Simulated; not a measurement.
# SiN, LDA: a self-consistent calculation at fixed positions

Program: an electronic-structure code (development build), plane waves with its own PAW datasets. The system is an isolated atom, molecule or cluster in a periodic box.

## Input

Lengths are in Å, energies in eV and positions fractional. Keys for the starting density, mixing and convergence are left out.

```yaml
crystal:
  lattice:
    - [9.945312, 0.0, 0.0]
    - [0.0, 11.668674, 0.0]
    - [0.0, 0.0, 10.959176]
  atoms:
    - { symbol: Si, position: [0.370674, 0.450165, 0.394232] }
    - { symbol: "N", position: [0.455093, 0.305242, 0.334829] }
kpoints:
  mp_grid: { grid: [1, 1, 1], shift: [0.0, 0.0, 0.0] }
magnetization:
  spin_polarized: false
scf:
  occupations: { method: fermi_dirac }
  lower_state_search: "off"
hamiltonian:
  pseudopotentials: { kind: paw }
  xc: lda
basis:
  ecutwfc: 420
```

## Result

- Free energy: -975.3096 eV per cell, -487.6548 eV per atom (its zero depends on the PAW datasets)
- Energy extrapolated to zero smearing: -975.1870 eV per cell
- Valence electrons: 9
- k-points at the start of the run: 1
- Spin: not polarised

Electrons near each atom are the smooth valence density's integral over a sphere (radii in Å: Si 1.40, N 1.02). The spheres may overlap, only waves up to 11 Å⁻¹ are summed, and the values aren't ionic charges.

| Atom | Electrons |
|---|---|
| Si 1 | 2.79 |
| N 2 | 4.28 |

Long-wave Fourier components of the smooth valence density, as its integral over the cell times exp(-iG·r), in electrons:

| h k l | d, Å | Re | Im |
|---|---|---|---|
| 0 1 0 | 11.669 | -4.92 | -5.87 |
| 0 0 1 | 10.959 | -5.22 | -6.46 |
| 1 0 0 | 9.945 | -7.11 | -3.77 |
| 0 1 1 | 7.988 | -1.47 | 6.29 |
| 0 1 -1 | 7.988 | 7.72 | -0.14 |
| 1 1 0 | 7.569 | 1.61 | 7.59 |
| 1 -1 0 | 7.569 | 5.44 | -2.56 |
| 1 0 1 | 7.365 | 1.49 | 7.68 |
| 1 0 -1 | 7.365 | 6.45 | -2.91 |
| 1 1 1 | 6.228 | 4.48 | -5.30 |
| 1 1 -1 | 6.228 | -6.65 | -3.34 |
| 1 -1 1 | 6.228 | -5.75 | -2.92 |
| 1 -1 -1 | 6.228 | -0.72 | 4.74 |
| 0 2 0 | 5.834 | -1.51 | 4.42 |

This state isn't known to be the ground state.
